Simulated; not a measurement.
# Nb2Ni2B2, r2SCAN: a self-consistent calculation at fixed positions

Program: an electronic-structure code (development build), plane waves with its own PAW datasets. The cell is a crystal's, with a point defect. It was generated, and needn't be a real material.

## Input

Lengths are in Å, energies in eV and positions fractional. Keys for the starting density, mixing and convergence are left out.

```yaml
crystal:
  lattice:
    - [3.276694, -0.030979, -0.013656]
    - [1.702097, -6.939969, 0.022513]
    - [0.013016, 0.013591, -3.129283]
  atoms:
    - { symbol: Nb, position: [0.290233, 0.438583, 0.745335] }
    - { symbol: Ni, position: [0.703566, 0.594743, 0.232291] }
    - { symbol: B, position: [0.449049, 0.062469, 0.793577] }
    - { symbol: B, position: [0.46913, 0.899152, 0.22641] }
    - { symbol: Nb, position: [0.16888, 0.793482, 0.790927] }
    - { symbol: Ni, position: [0.830415, 0.215689, 0.229334] }
kpoints:
  mp_grid: { grid: [6, 3, 6], shift: [0.0, 0.0, 0.5] }
magnetization:
  spin_polarized: false
scf:
  occupations: { method: fermi_dirac, width: 0.1219 }
  lower_state_search: "off"
hamiltonian:
  pseudopotentials: { kind: paw }
  xc: r2scan
basis:
  ecutwfc: 500
```

## Result

- Free energy: -21129.5673 eV per cell, -3521.5945 eV per atom (its zero depends on the PAW datasets)
- Energy extrapolated to zero smearing: -21129.4768 eV per cell
- Valence electrons: 68
- k-points at the start of the run: 54
- Spin: not polarised

Electrons near each atom are the smooth valence density's integral over a sphere (radii in Å: Nb 1.40, Ni 1.38, B 1.15). The spheres may overlap, only waves up to 11 Å⁻¹ are summed, and the values aren't ionic charges.

| Atom | Electrons |
|---|---|
| Nb 1 | 11.65 |
| Ni 2 | 18.46 |
| B 3 | 2.75 |
| B 4 | 3.33 |
| Nb 5 | 12.03 |
| Ni 6 | 17.64 |

Long-wave Fourier components of the smooth valence density, as the integral over the cell of the density times exp(-iG·r), in electrons:

| h k l | d, Å | Re | Im |
|---|---|---|---|
| 0 1 0 | 6.923 | -13.4 | 0.16 |
| 0 2 0 | 3.462 | -7.26 | -9.51 |
| 1 1 0 | 3.202 | 13.0 | -9.62 |
| 1 0 0 | 3.175 | 1.49 | 11.5 |
| 0 0 1 | 3.129 | 5.66 | -13.7 |
| 0 1 -1 | 2.861 | 8.06 | -3.17 |
| 0 1 1 | 2.842 | -7.56 | 4.75 |
| 1 2 0 | 2.696 | 11.2 | -4.70 |
| 1 -1 0 | 2.648 | -2.38 | 0.61 |
| 0 2 -1 | 2.331 | 18.2 | -7.37 |
| 0 2 1 | 2.311 | -21.8 | 4.69 |
| 0 3 0 | 2.308 | -9.89 | 13.5 |
| 1 1 1 | 2.245 | -18.3 | -5.60 |
| 1 0 1 | 2.240 | 29.7 | 0.44 |

This state isn't known to be the ground state. Spin polarisation was switched off, and a magnetic state may lie much lower.
